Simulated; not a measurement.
# Co7O6, PBE: a self-consistent calculation at fixed positions

Program: an electronic-structure code (development build), plane waves with its own PAW datasets. The cell is a known structure type with other elements put in, then strained and with its atoms displaced. It was generated, and needn't be a real material.

## Input

Lengths are in Å, energies in eV and positions fractional. Keys for the starting density, mixing and convergence are left out.

```yaml
crystal:
  lattice:
    - [2.165293, 3.737211, 0.001734]
    - [-2.097188, 3.697891, 0.018326]
    - [-0.052453, -2.457602, 7.659263]
  atoms:
    - { symbol: Co, position: [0.11659, 0.069565, 0.780264] }
    - { symbol: Co, position: [0.558106, 0.11134, 0.761259] }
    - { symbol: Co, position: [0.073233, 0.579022, 0.774125] }
    - { symbol: Co, position: [0.409016, 0.90451, 0.233365] }
    - { symbol: Co, position: [0.880484, 0.922088, 0.233869] }
    - { symbol: Co, position: [0.910784, 0.43583, 0.229224] }
    - { symbol: O, position: [0.170486, 0.161405, 0.488931] }
    - { symbol: O, position: [0.858602, 0.851871, 0.511421] }
    - { symbol: Co, position: [0.983768, 0.002937, 0.006927] }
    - { symbol: O, position: [0.487034, 0.444283, 0.358694] }
    - { symbol: O, position: [0.526469, 0.535229, 0.629286] }
    - { symbol: O, position: [0.379504, 0.32808, 0.048959] }
    - { symbol: O, position: [0.665632, 0.63175, 0.939918] }
kpoints:
  mp_grid: { grid: [5, 5, 3], shift: [0.0, 0.0, 0.0] }
magnetization:
  spin_polarized: false
scf:
  occupations: { method: fermi_dirac, width: 0.1021 }
  lower_state_search: "off"
hamiltonian:
  pseudopotentials: { kind: paw }
  xc: pbe
basis:
  ecutwfc: 420
```

## Result

- Free energy: -39257.3630 eV per cell, -3019.7972 eV per atom (its zero depends on the PAW datasets)
- Energy extrapolated to zero smearing: -39256.8504 eV per cell
- Valence electrons: 155
- k-points at the start of the run: 38
- Spin: not polarised

Electrons near each atom are the smooth valence density's integral over a sphere (radii in Å: Co 1.39, O 0.95). The spheres may overlap, only waves up to 11 Å⁻¹ are summed, and the values aren't ionic charges.

| Atom | Electrons |
|---|---|
| Co 1 | 17.42 |
| Co 2 | 17.38 |
| Co 3 | 17.46 |
| Co 4 | 17.45 |
| Co 5 | 17.61 |
| Co 6 | 17.54 |
| O 7 | 5.32 |
| O 8 | 5.32 |
| Co 9 | 17.48 |
| O 10 | 5.34 |
| O 11 | 5.31 |
| O 12 | 5.40 |
| O 13 | 5.40 |

Long-wave Fourier components of the smooth valence density, as its integral over the cell times exp(-iG·r), in electrons:

| h k l | d, Å | Re | Im |
|---|---|---|---|
| 0 0 1 | 7.666 | 19.9 | -0.80 |
| 0 0 2 | 3.833 | -50.4 | 1.18 |
| 1 0 0 | 3.677 | 23.3 | 1.00 |
| 1 1 -1 | 3.666 | 23.1 | 0.83 |
| 0 1 0 | 3.628 | 25.9 | -1.04 |
| 1 0 -1 | 3.550 | -2.14 | 1.81 |
| 1 1 0 | 3.543 | -1.60 | 1.47 |
| 0 1 -1 | 3.485 | -0.36 | 0.58 |
| 1 0 1 | 3.122 | 26.7 | 0.31 |
| 1 1 -2 | 3.114 | 22.8 | 2.08 |
| 0 1 1 | 3.106 | 21.4 | -1.36 |
| 1 0 -2 | 2.901 | -6.63 | -0.26 |
| 1 1 1 | 2.899 | -8.12 | -1.67 |
| 0 1 -2 | 2.855 | -6.39 | -0.82 |

This state isn't known to be the ground state.
